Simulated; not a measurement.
# Ga2Ca2N2, PBE: a self-consistent calculation at fixed positions

Program: an electronic-structure code (development build), plane waves with its own PAW datasets. The cell is strained, with displaced atoms. It was generated, and needn't be a real material.

## Input

Lengths are in Å, energies in eV and positions fractional. Keys for the starting density, mixing and convergence are left out.

```yaml
crystal:
  lattice:
    - [3.516775, 0.000822, -0.0877]
    - [0.000822, 3.542798, 0.053494]
    - [-0.185669, 0.113251, 7.361998]
  atoms:
    - { symbol: Ga, position: [0.0494, 0.506191, 0.082974] }
    - { symbol: Ga, position: [0.517685, 0.002, 0.890659] }
    - { symbol: Ca, position: [0.995349, 0.463858, 0.657029] }
    - { symbol: Ca, position: [0.536678, 0.042743, 0.345306] }
    - { symbol: "N", position: [0.075586, 0.535573, 0.318005] }
    - { symbol: "N", position: [0.502642, 0.946913, 0.695858] }
kpoints:
  mp_grid: { grid: [5, 5, 3], shift: [0.5, 0.0, 0.5] }
magnetization:
  spin_polarized: false
scf:
  occupations: { method: fermi_dirac }
  lower_state_search: "off"
hamiltonian:
  pseudopotentials: { kind: paw }
  xc: pbe
basis:
  ecutwfc: 420
```

## Result

- Free energy: -11968.3808 eV per cell, -1994.7301 eV per atom (its zero depends on the PAW datasets)
- Energy extrapolated to zero smearing: -11968.3597 eV per cell
- Valence electrons: 56
- k-points at the start of the run: 38
- Spin: not polarised

Electrons near each atom are the smooth valence density's integral over a sphere (radii in Å: Ga 1.40, Ca 1.40, N 1.02). The spheres may overlap, only waves up to 11 Å⁻¹ are summed, and the values aren't ionic charges.

| Atom | Electrons |
|---|---|
| Ga 1 | 12.58 |
| Ga 2 | 13.61 |
| Ca 3 | 8.63 |
| Ca 4 | 8.64 |
| N 5 | 4.94 |
| N 6 | 5.37 |

Long-wave Fourier components of the smooth valence density, as its integral over the cell times exp(-iG·r), in electrons:

| h k l | d, Å | Re | Im |
|---|---|---|---|
| 0 0 1 | 7.353 | 6.39 | 1.83 |
| 0 0 2 | 3.676 | -3.64 | 1.80 |
| 0 1 0 | 3.542 | -0.17 | -0.69 |
| 1 0 0 | 3.513 | -0.69 | -2.03 |
| 1 0 -1 | 3.234 | 3.14 | 5.24 |
| 0 1 1 | 3.229 | -0.94 | 8.69 |
| 0 1 -1 | 3.153 | -0.27 | -6.48 |
| 1 0 1 | 3.110 | -2.24 | -8.77 |
| 1 0 -2 | 2.606 | 5.75 | 19.2 |
| 0 1 2 | 2.590 | -2.03 | 19.8 |
| 0 1 -2 | 2.513 | -3.39 | -19.7 |
| 1 1 0 | 2.496 | -29.6 | 5.81 |
| 1 -1 0 | 2.492 | -30.9 | 5.49 |
| 1 0 2 | 2.479 | -0.10 | -20.0 |

This state isn't known to be the ground state.
